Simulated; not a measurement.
# CoO3, a composed functional: a self-consistent calculation at fixed positions

Program: an electronic-structure code (development build), plane waves with its own PAW datasets. The cell is a known structure type with other elements put in, then strained and with its atoms displaced. It was generated, and needn't be a real material.

## Input

Lengths are in Å, energies in eV and positions fractional. Keys for the starting density, mixing and convergence are left out.

```yaml
crystal:
  lattice:
    - [3.162073, -0.017368, -0.04529]
    - [-0.017368, 3.253453, -0.019569]
    - [-0.04529, -0.019569, 3.247844]
  atoms:
    - { symbol: Co, position: [0.992105, 0.001285, 0.000176] }
    - { symbol: O, position: [0.987111, 0.496459, 0.478285] }
    - { symbol: O, position: [0.531853, 0.983001, 0.495062] }
    - { symbol: O, position: [0.524026, 0.50705, 0.016055] }
kpoints:
  mp_grid: { grid: [4, 4, 4], shift: [0, 0, 0] }
magnetization:
  spin_polarized: false
scf:
  occupations: { method: fermi_dirac }
hamiltonian:
  pseudopotentials: { kind: paw }
  xc:
    exchange: pbe
    correlation: pbe
    exx: { coeff: 0.182, omega: 0.188 }
basis:
  ecutwfc: 420
```

## Result

The hybrid ran on the mesh above. Its free energy and density were then corrected to a 6×6×6 mesh, by adding the change that a PBE run showed between the two meshes.

- Free energy: -6811.3818 eV per cell, -1702.8455 eV per atom (its zero depends on the PAW datasets)
- Valence electrons: 35
- k-points at the start of the run: 36
- Spin: not polarised

Electrons near each atom are the smooth valence density's integral over a sphere (radii in Å: Co 1.39, O 0.95). The spheres may overlap, only waves up to 11 Å⁻¹ are summed, and the values aren't ionic charges.

| Atom | Electrons |
|---|---|
| Co 1 | 16.28 |
| O 2 | 5.33 |
| O 3 | 5.36 |
| O 4 | 5.35 |

Long-wave Fourier components of the smooth valence density, as its integral over the cell times exp(-iG·r), in electrons:

| h k l | d, Å | Re | Im |
|---|---|---|---|
| 0 1 0 | 3.253 | 8.36 | 0.47 |
| 0 0 1 | 3.247 | 8.37 | -1.21 |
| 1 0 0 | 3.161 | 8.36 | 2.55 |
| 0 1 -1 | 2.312 | 7.20 | -0.91 |
| 1 0 -1 | 2.298 | 7.17 | 0.16 |
| 0 1 1 | 2.284 | 7.15 | 0.47 |
| 1 -1 0 | 2.280 | 7.30 | 1.11 |
| 1 1 0 | 2.255 | 7.05 | -0.21 |
| 1 0 1 | 2.233 | 7.10 | 0.08 |
| 1 1 -1 | 1.877 | 16.9 | -0.28 |
| 1 -1 -1 | 1.876 | 16.7 | -0.56 |
| 1 -1 1 | 1.855 | 16.6 | -0.23 |
| 1 1 1 | 1.827 | 16.4 | 0.07 |
| 0 2 0 | 1.627 | 14.0 | 0.23 |

This state isn't known to be the ground state.
